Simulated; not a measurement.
# Zr2Mo4, PBEsol: a self-consistent calculation at fixed positions

Program: an electronic-structure code (development build), plane waves with its own PAW datasets. The cell matches entry 4031681 of the Crystallography Open Database, at 1.010 times its volume per atom.

## Input

Lengths are in Å, energies in eV and positions fractional. Keys for the starting density, mixing and convergence are left out.

```yaml
crystal:
  lattice:
    - [0.0, 3.81817789, 3.81817789]
    - [3.81817789, 0.0, 3.81817789]
    - [3.81817789, 3.81817789, 0.0]
  atoms:
    - { symbol: Zr, position: [0.0, 0.0, 0.0] }
    - { symbol: Zr, position: [0.25, 0.25, 0.25] }
    - { symbol: Mo, position: [0.625, 0.625, 0.625] }
    - { symbol: Mo, position: [0.125, 0.625, 0.625] }
    - { symbol: Mo, position: [0.625, 0.625, 0.125] }
    - { symbol: Mo, position: [0.625, 0.125, 0.625] }
kpoints:
  mp_grid: { grid: [4, 4, 4], shift: [0.0, 0.0, 0.0] }
magnetization:
  spin_polarized: true
scf:
  occupations: { method: cold, width: 0.188 }
hamiltonian:
  pseudopotentials: { kind: paw }
  xc: pbesol
basis:
  ecutwfc: 420
```

## Result

- Free energy: -27847.8984 eV per cell, -4641.3164 eV per atom (its zero depends on the PAW datasets)
- Energy extrapolated to zero smearing: -27847.9110 eV per cell
- Valence electrons: 80
- k-points at the start of the run: 8
- Spin: collinear, with every site's spin moment under 0.01 μB

Electrons near each atom are the smooth valence density's integral over a sphere (radii in Å: Zr 1.40, Mo 1.40). The spheres may overlap, only waves up to 11 Å⁻¹ are summed, and the values aren't ionic charges.

| Atom | Electrons |
|---|---|
| Zr 1 | 9.96 |
| Zr 2 | 9.96 |
| Mo 3 | 12.81 |
| Mo 4 | 12.81 |
| Mo 5 | 12.81 |
| Mo 6 | 12.81 |

Long-wave Fourier components of the smooth valence density, as its integral over the cell times exp(-iG·r), in electrons:

| h k l | d, Å | Re | Im |
|---|---|---|---|
| 0 1 0 | 4.409 | -6.39 | 6.39 |
| 1 0 0 | 4.409 | -6.39 | 6.39 |
| 1 1 1 | 4.409 | -6.39 | -6.39 |
| 0 0 1 | 4.409 | -6.39 | 6.39 |
| 0 1 -1 | 2.700 | 10.3 | 0.00 |
| 1 0 -1 | 2.700 | 10.3 | 0.00 |
| 1 1 2 | 2.700 | 10.3 | 0.00 |
| 1 -1 0 | 2.700 | 10.3 | 0.00 |
| 1 2 1 | 2.700 | 10.3 | 0.00 |
| 2 1 1 | 2.700 | 10.3 | 0.00 |
| 0 1 2 | 2.302 | 11.8 | 11.8 |
| 0 2 1 | 2.302 | 11.8 | 11.8 |
| 1 0 2 | 2.302 | 11.8 | 11.8 |
| 1 2 2 | 2.302 | 11.8 | -11.8 |

This state isn't known to be the ground state.
